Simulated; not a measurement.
# F6CrCs2, r2SCAN: a self-consistent calculation at fixed positions

Program: an electronic-structure code (development build), plane waves with its own PAW datasets. The cell is strained, with displaced atoms. It was generated, and needn't be a real material.

## Input

Lengths are in Å, energies in eV and positions fractional. Keys for the starting density, mixing and convergence are left out.

```yaml
crystal:
  lattice:
    - [-0.141297, 4.62063, 4.446316]
    - [4.29743, 0.019787, 4.285233]
    - [4.336186, 4.498303, -0.01897]
  atoms:
    - { symbol: F, position: [0.80815, 0.209544, 0.179803] }
    - { symbol: F, position: [0.204711, 0.824827, 0.184521] }
    - { symbol: F, position: [0.192652, 0.785344, 0.81526] }
    - { symbol: F, position: [0.832151, 0.168319, 0.811725] }
    - { symbol: F, position: [0.187605, 0.177805, 0.819899] }
    - { symbol: F, position: [0.806851, 0.813255, 0.202431] }
    - { symbol: Cr, position: [0.027249, 0.989651, 0.003404] }
    - { symbol: Cs, position: [0.251386, 0.246785, 0.265232] }
    - { symbol: Cs, position: [0.759501, 0.773685, 0.737774] }
kpoints:
  mp_grid: { grid: [4, 4, 4], shift: [0.5, 0.0, 0.0] }
magnetization:
  spin_polarized: false
scf:
  occupations: { method: fermi_dirac }
  lower_state_search: "off"
hamiltonian:
  pseudopotentials: { kind: paw }
  xc: r2scan
basis:
  ecutwfc: 500
```

## Result

- Free energy: -19618.8043 eV per cell, -2179.8671 eV per atom (its zero depends on the PAW datasets)
- Energy extrapolated to zero smearing: -19618.6259 eV per cell
- Valence electrons: 74
- k-points at the start of the run: 32
- Spin: not polarised

Electrons near each atom are the smooth valence density's integral over a sphere (radii in Å: F 0.96, Cr 1.40, Cs 1.40). The spheres may overlap, only waves up to 11 Å⁻¹ are summed, and the values aren't ionic charges.

| Atom | Electrons |
|---|---|
| F 1 | 6.80 |
| F 2 | 6.88 |
| F 3 | 6.81 |
| F 4 | 6.81 |
| F 5 | 7.00 |
| F 6 | 6.81 |
| Cr 7 | 18.42 |
| Cs 8 | 6.69 |
| Cs 9 | 6.69 |

Long-wave Fourier components of the smooth valence density, as its integral over the cell times exp(-iG·r), in electrons:

| h k l | d, Å | Re | Im |
|---|---|---|---|
| 1 0 0 | 5.286 | 26.4 | -2.33 |
| 0 0 1 | 5.099 | 25.7 | -0.48 |
| 1 1 1 | 5.063 | 24.5 | -1.64 |
| 0 1 0 | 5.033 | 27.1 | 1.05 |
| 1 0 1 | 4.547 | 17.0 | -1.23 |
| 0 1 1 | 4.384 | 15.9 | 0.81 |
| 1 1 0 | 4.371 | 17.2 | -1.55 |
| 2 1 1 | 3.201 | 10.8 | -1.65 |
| 1 -1 0 | 3.191 | 10.8 | -0.96 |
| 1 0 -1 | 3.160 | 10.9 | -3.58 |
| 1 1 2 | 3.122 | 9.84 | -2.97 |
| 0 1 -1 | 3.103 | 11.8 | -0.37 |
| 1 2 1 | 3.034 | 9.32 | -2.72 |
| 2 0 1 | 2.775 | 5.73 | -1.06 |

This state isn't known to be the ground state.
